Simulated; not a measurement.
# In4Se6, LDA with spin-orbit coupling: a self-consistent calculation at fixed positions

Program: an electronic-structure code (development build), plane waves with its own PAW datasets. The cell is a known structure type with other elements put in, at an estimated volume. It was generated, and needn't be a real material.

## Input

Lengths are in Å, energies in eV and positions fractional. Keys for the starting density, mixing and convergence are left out.

```yaml
crystal:
  lattice:
    - [6.754197, 0.0, 0.0]
    - [-3.377099, 5.849314, 0.0]
    - [-3.377099, 1.949771, 6.029127]
  atoms:
    - { symbol: In, position: [0.355, 0.645, 0.065] }
    - { symbol: In, position: [0.145, 0.855, 0.435] }
    - { symbol: In, position: [0.645, 0.355, 0.935] }
    - { symbol: In, position: [0.855, 0.145, 0.565] }
    - { symbol: Se, position: [0.56, 0.75, 0.75] }
    - { symbol: Se, position: [0.25, 0.06, 0.75] }
    - { symbol: Se, position: [0.94, 0.44, 0.75] }
    - { symbol: Se, position: [0.44, 0.25, 0.25] }
    - { symbol: Se, position: [0.75, 0.94, 0.25] }
    - { symbol: Se, position: [0.06, 0.56, 0.25] }
kpoints:
  mp_grid: { grid: [3, 3, 3], shift: [0.0, 0.0, 0.0] }
magnetization:
  noncollinear: true
  spin_orbit: true
scf:
  occupations: { method: fermi_dirac }
hamiltonian:
  pseudopotentials: { kind: paw_fr }
  xc: lda
basis:
  ecutwfc: 420
```

## Result

- Free energy: -54140.9616 eV per cell, -5414.0962 eV per atom (its zero depends on the PAW datasets)
- Energy extrapolated to zero smearing: -54140.9458 eV per cell
- Valence electrons: 148
- k-points at the start of the run: 6
- Spin: spinor wavefunctions, with every site's spin moment under 0.01 μB

Electrons near each atom are the smooth valence density's integral over a sphere (radii in Å: In 1.40, Se 1.40). The spheres may overlap, only waves up to 11 Å⁻¹ are summed, and the values aren't ionic charges.

| Atom | Electrons |
|---|---|
| In 1 | 11.53 |
| In 2 | 11.53 |
| In 3 | 11.53 |
| In 4 | 11.53 |
| Se 5 | 15.10 |
| Se 6 | 15.10 |
| Se 7 | 15.10 |
| Se 8 | 15.10 |
| Se 9 | 15.10 |
| Se 10 | 15.10 |

Long-wave Fourier components of the smooth valence density, as the integral over the cell of the density times exp(-iG·r), in electrons:

| h k l | d, Å | Re | Im |
|---|---|---|---|
| 0 1 1 | 4.912 | -17.3 | 0.00 |
| 1 0 -1 | 4.912 | -17.3 | 0.00 |
| 1 -1 0 | 4.912 | -17.3 | 0.00 |
| 0 1 -1 | 3.578 | -23.7 | 0.00 |
| 1 0 1 | 3.578 | -23.7 | 0.00 |
| 1 -1 -2 | 3.578 | -23.7 | 0.00 |
| 1 1 0 | 3.377 | -1.28 | 0.00 |
| 1 -2 -1 | 3.377 | -1.28 | 0.00 |
| 2 -1 -1 | 3.377 | -1.28 | 0.00 |
| 0 0 2 | 3.015 | -44.8 | 0.00 |
| 1 1 1 | 2.946 | 54.9 | 0.00 |
| 1 -2 0 | 2.946 | 54.9 | 0.00 |
| 1 1 -1 | 2.946 | -54.9 | 0.00 |
| 1 -2 -2 | 2.946 | -54.9 | 0.00 |

This state isn't known to be the ground state.
